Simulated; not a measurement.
# F5Bi, a composed functional: a self-consistent calculation at fixed positions

Program: an electronic-structure code (development build), plane waves with its own PAW datasets. The cell is strained, with displaced atoms. It was generated, and needn't be a real material.

## Input

Lengths are in Å, energies in eV and positions fractional. Keys for the starting density, mixing and convergence are left out.

```yaml
crystal:
  lattice:
    - [0.010268, -0.015166, 4.189993]
    - [3.279657, -3.199118, 2.114787]
    - [3.330668, 3.260397, -2.098808]
  atoms:
    - { symbol: F, position: [0.1154, 0.150183, 0.383179] }
    - { symbol: F, position: [0.281014, 0.617055, 0.176284] }
    - { symbol: F, position: [0.884416, 0.823094, 0.618661] }
    - { symbol: F, position: [0.751407, 0.334368, 0.822108] }
    - { symbol: Bi, position: [0.018484, 0.966783, 0.990446] }
    - { symbol: F, position: [0.484533, 0.016604, 0.014514] }
kpoints:
  mp_grid: { grid: [5, 4, 4], shift: [0.0, 0.5, 0.5] }
magnetization:
  spin_polarized: false
scf:
  occupations: { method: fermi_dirac, width: 0.0247 }
  lower_state_search: "off"
hamiltonian:
  pseudopotentials: { kind: paw }
  xc: { exchange: r2scan, correlation: pbesol }
basis:
  ecutwfc: 500
```

## Result

- Free energy: -16478.7626 eV per cell, -2746.4604 eV per atom (its zero depends on the PAW datasets)
- Energy extrapolated to zero smearing: -16478.7626 eV per cell
- Valence electrons: 50
- k-points at the start of the run: 40
- Spin: not polarised

Electrons near each atom are the smooth valence density's integral over a sphere (radii in Å: F 0.96, Bi 1.40). The spheres may overlap, only waves up to 11 Å⁻¹ are summed, and the values aren't ionic charges.

| Atom | Electrons |
|---|---|
| F 1 | 6.71 |
| F 2 | 6.83 |
| F 3 | 6.79 |
| F 4 | 6.81 |
| Bi 5 | 13.83 |
| F 6 | 6.80 |

Long-wave Fourier components of the smooth valence density, as the integral over the cell of the density times exp(-iG·r), in electrons:

| h k l | d, Å | Re | Im |
|---|---|---|---|
| 0 0 1 | 4.658 | 13.0 | 0.11 |
| 0 1 0 | 4.571 | 15.2 | 0.76 |
| 1 1 0 | 3.547 | 10.7 | 1.15 |
| 1 0 -1 | 3.531 | 11.7 | -3.72 |
| 1 1 -1 | 3.524 | 10.9 | 0.58 |
| 1 0 0 | 3.501 | 10.7 | -1.49 |
| 0 1 1 | 3.305 | 7.42 | 0.99 |
| 0 1 -1 | 3.222 | 5.06 | -0.27 |
| 1 1 1 | 2.421 | 4.34 | 1.43 |
| 1 0 -2 | 2.418 | 3.57 | -3.73 |
| 1 2 0 | 2.403 | -16.6 | -1.01 |
| 1 1 -2 | 2.399 | -17.0 | -2.27 |
| 1 0 1 | 2.389 | -17.0 | 0.53 |
| 1 -1 -1 | 2.386 | -16.1 | -0.67 |

This state isn't known to be the ground state.
